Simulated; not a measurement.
# I6Tl2Pb2, PBEsol: a self-consistent calculation at fixed positions

Program: an electronic-structure code (development build), plane waves with its own PAW datasets. The cell is strained, with displaced atoms. It was generated, and needn't be a real material.

## Input

Lengths are in Å, energies in eV and positions fractional. Keys for the starting density, mixing and convergence are left out.

```yaml
crystal:
  lattice:
    - [4.718318, 0.058462, 0.045847]
    - [2.265082, -7.123823, -0.03947]
    - [-0.117538, -0.099403, -11.716254]
  atoms:
    - { symbol: I, position: [0.925855, 0.157328, 0.749199] }
    - { symbol: I, position: [0.074658, 0.843832, 0.247019] }
    - { symbol: Tl, position: [0.25008, 0.501894, 0.746866] }
    - { symbol: Tl, position: [0.740861, 0.491539, 0.24332] }
    - { symbol: I, position: [0.652799, 0.711717, 0.940413] }
    - { symbol: I, position: [0.353255, 0.294336, 0.439265] }
    - { symbol: I, position: [0.344035, 0.291426, 0.050617] }
    - { symbol: I, position: [0.647442, 0.718743, 0.559087] }
    - { symbol: Pb, position: [0.995035, 0.990546, 0.998767] }
    - { symbol: Pb, position: [0.988178, 0.993606, 0.501699] }
kpoints:
  mp_grid: { grid: [4, 3, 2], shift: [0.0, 0.5, 0.5] }
magnetization:
  spin_polarized: false
scf:
  occupations: { method: fermi_dirac }
  lower_state_search: "off"
hamiltonian:
  pseudopotentials: { kind: paw }
  xc: pbesol
basis:
  ecutwfc: 420
```

## Result

- Free energy: -90700.8617 eV per cell, -9070.0862 eV per atom (its zero depends on the PAW datasets)
- Energy extrapolated to zero smearing: -90700.8616 eV per cell
- Valence electrons: 156
- k-points at the start of the run: 12
- Spin: not polarised

Electrons near each atom are the smooth valence density's integral over a sphere (radii in Å: I 1.40, Tl 1.40, Pb 1.40). The spheres may overlap, only waves up to 11 Å⁻¹ are summed, and the values aren't ionic charges.

| Atom | Electrons |
|---|---|
| I 1 | 15.09 |
| I 2 | 15.09 |
| Tl 3 | 11.13 |
| Tl 4 | 11.13 |
| I 5 | 15.08 |
| I 6 | 15.07 |
| I 7 | 15.07 |
| I 8 | 15.08 |
| Pb 9 | 11.86 |
| Pb 10 | 11.85 |

Long-wave Fourier components of the smooth valence density, as the integral over the cell of the density times exp(-iG·r), in electrons:

| h k l | d, Å | Re | Im |
|---|---|---|---|
| 0 0 1 | 11.713 | 0.84 | 0.95 |
| 0 1 0 | 7.151 | 3.79 | 1.01 |
| 0 1 1 | 6.149 | 3.07 | 0.45 |
| 0 1 -1 | 6.058 | -4.18 | -0.51 |
| 0 0 2 | 5.857 | 16.1 | -0.58 |
| 0 1 2 | 4.569 | 16.5 | 0.80 |
| 1 0 0 | 4.513 | 12.3 | 0.88 |
| 0 1 -2 | 4.494 | 13.3 | 1.05 |
| 1 1 0 | 4.446 | 9.86 | 2.71 |
| 1 0 -1 | 4.246 | 8.96 | -0.76 |
| 1 0 1 | 4.178 | -7.12 | -0.05 |
| 1 1 -1 | 4.175 | -8.83 | 0.39 |
| 1 1 1 | 4.139 | 7.69 | -2.50 |
| 0 0 3 | 3.904 | 0.84 | 1.32 |

This state isn't known to be the ground state.
